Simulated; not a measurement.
# Nd4Se8, r2SCAN: a self-consistent calculation at fixed positions

Program: an electronic-structure code (development build), plane waves with its own PAW datasets. The cell is a known structure type with other elements put in, at an estimated volume. It was generated, and needn't be a real material.

## Input

Lengths are in Å, energies in eV and positions fractional. Keys for the starting density, mixing and convergence are left out.

```yaml
crystal:
  lattice:
    - [9.003231, 0.0, 0.0]
    - [0.0, 7.588542, 0.0]
    - [0.0, 0.0, 4.458255]
  atoms:
    - { symbol: Nd, position: [0.125, 0.25, 0.25] }
    - { symbol: Nd, position: [0.875, 0.75, 0.75] }
    - { symbol: Nd, position: [0.625, 0.25, 0.75] }
    - { symbol: Nd, position: [0.375, 0.75, 0.25] }
    - { symbol: Se, position: [0.068, 0.85, 0.25] }
    - { symbol: Se, position: [0.932, 0.15, 0.75] }
    - { symbol: Se, position: [0.568, 0.65, 0.75] }
    - { symbol: Se, position: [0.432, 0.35, 0.25] }
    - { symbol: Se, position: [0.82, 0.465, 0.25] }
    - { symbol: Se, position: [0.18, 0.535, 0.75] }
    - { symbol: Se, position: [0.32, 0.035, 0.75] }
    - { symbol: Se, position: [0.68, 0.965, 0.25] }
kpoints:
  mp_grid: { grid: [2, 3, 4], shift: [0.5, 0.5, 0.0] }
magnetization:
  spin_polarized: false
scf:
  occupations: { method: fermi_dirac }
  lower_state_search: standard
hamiltonian:
  pseudopotentials: { kind: paw }
  xc: r2scan
basis:
  ecutwfc: 500
```

## Result

- Free energy: -73215.1503 eV per cell, -6101.2625 eV per atom (its zero depends on the PAW datasets)
- Energy extrapolated to zero smearing: -73214.5266 eV per cell
- Valence electrons: 184
- k-points at the start of the run: 6
- Spin: not polarised

Electrons near each atom are the smooth valence density's integral over a sphere (radii in Å: Nd 1.40, Se 1.40). The spheres may overlap, only waves up to 11 Å⁻¹ are summed, and the values aren't ionic charges.

| Atom | Electrons |
|---|---|
| Nd 1 | 11.42 |
| Nd 2 | 11.42 |
| Nd 3 | 11.42 |
| Nd 4 | 11.42 |
| Se 5 | 15.05 |
| Se 6 | 15.05 |
| Se 7 | 15.05 |
| Se 8 | 15.05 |
| Se 9 | 14.94 |
| Se 10 | 14.94 |
| Se 11 | 14.94 |
| Se 12 | 14.94 |

Long-wave Fourier components of the smooth valence density, as its integral over the cell times exp(-iG·r), in electrons:

| h k l | d, Å | Re | Im |
|---|---|---|---|
| 1 1 0 | 5.802 | 6.81 | 0.00 |
| 1 -1 0 | 5.802 | 6.81 | 0.00 |
| 2 0 0 | 4.502 | 1.06 | 0.00 |
| 1 0 1 | 3.995 | 0.53 | 0.00 |
| 1 0 -1 | 3.995 | -0.53 | 0.00 |
| 2 1 0 | 3.872 | 5.34 | 0.00 |
| 2 -1 0 | 3.872 | -5.34 | 0.00 |
| 0 2 0 | 3.794 | -3.56 | 0.00 |
| 1 1 1 | 3.535 | 8.99 | 0.00 |
| 1 1 -1 | 3.535 | -8.99 | 0.00 |
| 1 -1 1 | 3.535 | -8.99 | 0.00 |
| 1 -1 -1 | 3.535 | 8.99 | 0.00 |
| 1 2 0 | 3.497 | 0.46 | 0.00 |
| 1 -2 0 | 3.497 | -0.46 | 0.00 |

This state isn't known to be the ground state.
